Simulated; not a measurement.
# S8Os2Bi4, r2SCAN: a self-consistent calculation at fixed positions

Program: an electronic-structure code (development build), plane waves with its own PAW datasets. The cell is a known structure type with other elements put in, at an estimated volume. It was generated, and needn't be a real material.

## Input

Lengths are in Å, energies in eV and positions fractional. Keys for the starting density, mixing and convergence are left out.

```yaml
crystal:
  lattice:
    - [0.0, 5.669364, 5.669364]
    - [5.669364, 0.0, 5.669364]
    - [5.669364, 5.669364, 0.0]
  atoms:
    - { symbol: S, position: [0.383, 0.383, 0.383] }
    - { symbol: S, position: [0.399, 0.867, 0.867] }
    - { symbol: S, position: [0.383, 0.383, 0.851] }
    - { symbol: S, position: [0.867, 0.399, 0.867] }
    - { symbol: S, position: [0.851, 0.383, 0.383] }
    - { symbol: S, position: [0.867, 0.867, 0.867] }
    - { symbol: S, position: [0.383, 0.851, 0.383] }
    - { symbol: S, position: [0.867, 0.867, 0.399] }
    - { symbol: Os, position: [0.0, 0.0, 0.0] }
    - { symbol: Os, position: [0.25, 0.25, 0.25] }
    - { symbol: Bi, position: [0.625, 0.625, 0.625] }
    - { symbol: Bi, position: [0.125, 0.625, 0.625] }
    - { symbol: Bi, position: [0.625, 0.625, 0.125] }
    - { symbol: Bi, position: [0.625, 0.125, 0.625] }
kpoints:
  mp_grid: { grid: [3, 3, 3], shift: [0.0, 0.0, 0.0] }
magnetization:
  spin_polarized: false
scf:
  occupations: { method: fermi_dirac }
  lower_state_search: "off"
hamiltonian:
  pseudopotentials: { kind: paw }
  xc: r2scan
basis:
  ecutwfc: 500
```

## Result

- Free energy: -79681.1279 eV per cell, -5691.5091 eV per atom (its zero depends on the PAW datasets)
- Energy extrapolated to zero smearing: -79680.9104 eV per cell
- Valence electrons: 140
- k-points at the start of the run: 4
- Spin: not polarised

Electrons near each atom are the smooth valence density's integral over a sphere (radii in Å: S 1.32, Os 1.40, Bi 1.40). The spheres may overlap, only waves up to 11 Å⁻¹ are summed, and the values aren't ionic charges.

| Atom | Electrons |
|---|---|
| S 1 | 5.30 |
| S 2 | 5.30 |
| S 3 | 5.30 |
| S 4 | 5.30 |
| S 5 | 5.30 |
| S 6 | 5.30 |
| S 7 | 5.30 |
| S 8 | 5.30 |
| Os 9 | 14.31 |
| Os 10 | 14.31 |
| Bi 11 | 12.70 |
| Bi 12 | 12.70 |
| Bi 13 | 12.70 |
| Bi 14 | 12.70 |

Long-wave Fourier components of the smooth valence density, as its integral over the cell times exp(-iG·r), in electrons:

| h k l | d, Å | Re | Im |
|---|---|---|---|
| 0 0 1 | 6.546 | -6.04 | 6.04 |
| 0 1 0 | 6.546 | -6.04 | 6.04 |
| 1 0 0 | 6.546 | -6.04 | 6.04 |
| 1 1 1 | 6.546 | -6.04 | -6.04 |
| 0 1 -1 | 4.009 | 23.0 | 0.00 |
| 1 0 -1 | 4.009 | 23.0 | 0.00 |
| 1 1 2 | 4.009 | 23.0 | 0.00 |
| 1 2 1 | 4.009 | 23.0 | 0.00 |
| 1 -1 0 | 4.009 | 23.0 | 0.00 |
| 2 1 1 | 4.009 | 23.0 | 0.00 |
| 0 1 2 | 3.419 | 22.3 | 22.3 |
| 0 2 1 | 3.419 | 22.3 | 22.3 |
| 1 0 2 | 3.419 | 22.3 | 22.3 |
| 1 1 -1 | 3.419 | 22.3 | -22.3 |

This state isn't known to be the ground state.
